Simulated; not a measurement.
# Au2Si2CeGaHGeCa, a composed functional: a self-consistent calculation at fixed positions

Program: an electronic-structure code (development build), plane waves with its own PAW datasets. The cell is a stack of two films. It was generated, and needn't be a real material.

## Input

Lengths are in Å, energies in eV and positions fractional. Keys for the starting density, mixing and convergence are left out.

```yaml
crystal:
  lattice:
    - [4.315724, 0.0839, 0.016969]
    - [2.043497, -5.765774, -0.091853]
    - [0.030747, 0.133384, 8.013147]
  atoms:
    - { symbol: Au, position: [0.369226, 0.762354, 0.455993] }
    - { symbol: Au, position: [0.823758, 0.596904, 0.195095] }
    - { symbol: Si, position: [0.075889, 0.20618, 0.998545] }
    - { symbol: Si, position: [0.239687, 0.861024, 0.163736] }
    - { symbol: Ce, position: [0.580492, 0.163633, 0.357006] }
    - { symbol: Ga, position: [0.210338, 0.270315, 0.827216] }
    - { symbol: H, position: [0.111882, 0.455863, 0.693513] }
    - { symbol: Ge, position: [0.723282, 0.055804, 0.741915] }
    - { symbol: Ca, position: [0.437377, 0.622458, 0.785793] }
kpoints:
  mp_grid: { grid: [5, 3, 3], shift: [0.0, 0.5, 0.0] }
magnetization:
  spin_polarized: false
scf:
  occupations: { method: methfessel_paxton, width: 0.0288 }
  lower_state_search: "off"
hamiltonian:
  pseudopotentials: { kind: paw }
  xc: { exchange: rpw86, correlation: lyp }
basis:
  ecutwfc: 420
```

## Result

- Free energy: -44339.6645 eV per cell, -4926.6294 eV per atom (its zero depends on the PAW datasets)
- Energy extrapolated to zero smearing: -44339.6646 eV per cell
- Valence electrons: 96
- k-points at the start of the run: 23
- Spin: not polarised

Electrons near each atom are the smooth valence density's integral over a sphere (radii in Å: Au 1.40, Si 1.40, Ce 1.40, Ga 1.40, H 0.66, Ge 1.40, Ca 1.40). The spheres may overlap, only waves up to 11 Å⁻¹ are summed, and the values aren't ionic charges.

| Atom | Electrons |
|---|---|
| Au 1 | 17.92 |
| Au 2 | 17.82 |
| Si 3 | 5.48 |
| Si 4 | 3.43 |
| Ce 5 | 9.23 |
| Ga 6 | 13.32 |
| H 7 | 0.75 |
| Ge 8 | 12.95 |
| Ca 9 | 8.54 |

Long-wave Fourier components of the smooth valence density, as its integral over the cell times exp(-iG·r), in electrons:

| h k l | d, Å | Re | Im |
|---|---|---|---|
| 0 0 1 | 8.009 | -5.58 | 1.27 |
| 0 1 0 | 5.802 | -1.52 | 7.56 |
| 0 1 -1 | 4.776 | -26.5 | -23.8 |
| 0 1 1 | 4.625 | 9.20 | -1.84 |
| 1 0 0 | 4.095 | -12.4 | 0.43 |
| 0 0 2 | 4.005 | -23.1 | 13.0 |
| 1 1 0 | 3.993 | -4.61 | -6.32 |
| 1 0 1 | 3.674 | 26.2 | 0.61 |
| 1 0 -1 | 3.619 | 5.03 | 8.67 |
| 1 1 -1 | 3.581 | -2.97 | -6.15 |
| 1 1 1 | 3.566 | -27.9 | 5.76 |
| 0 1 -2 | 3.349 | -5.26 | 3.93 |
| 0 1 2 | 3.245 | 12.5 | 15.2 |
| 1 -1 0 | 2.937 | -5.69 | 10.9 |

This state isn't known to be the ground state.
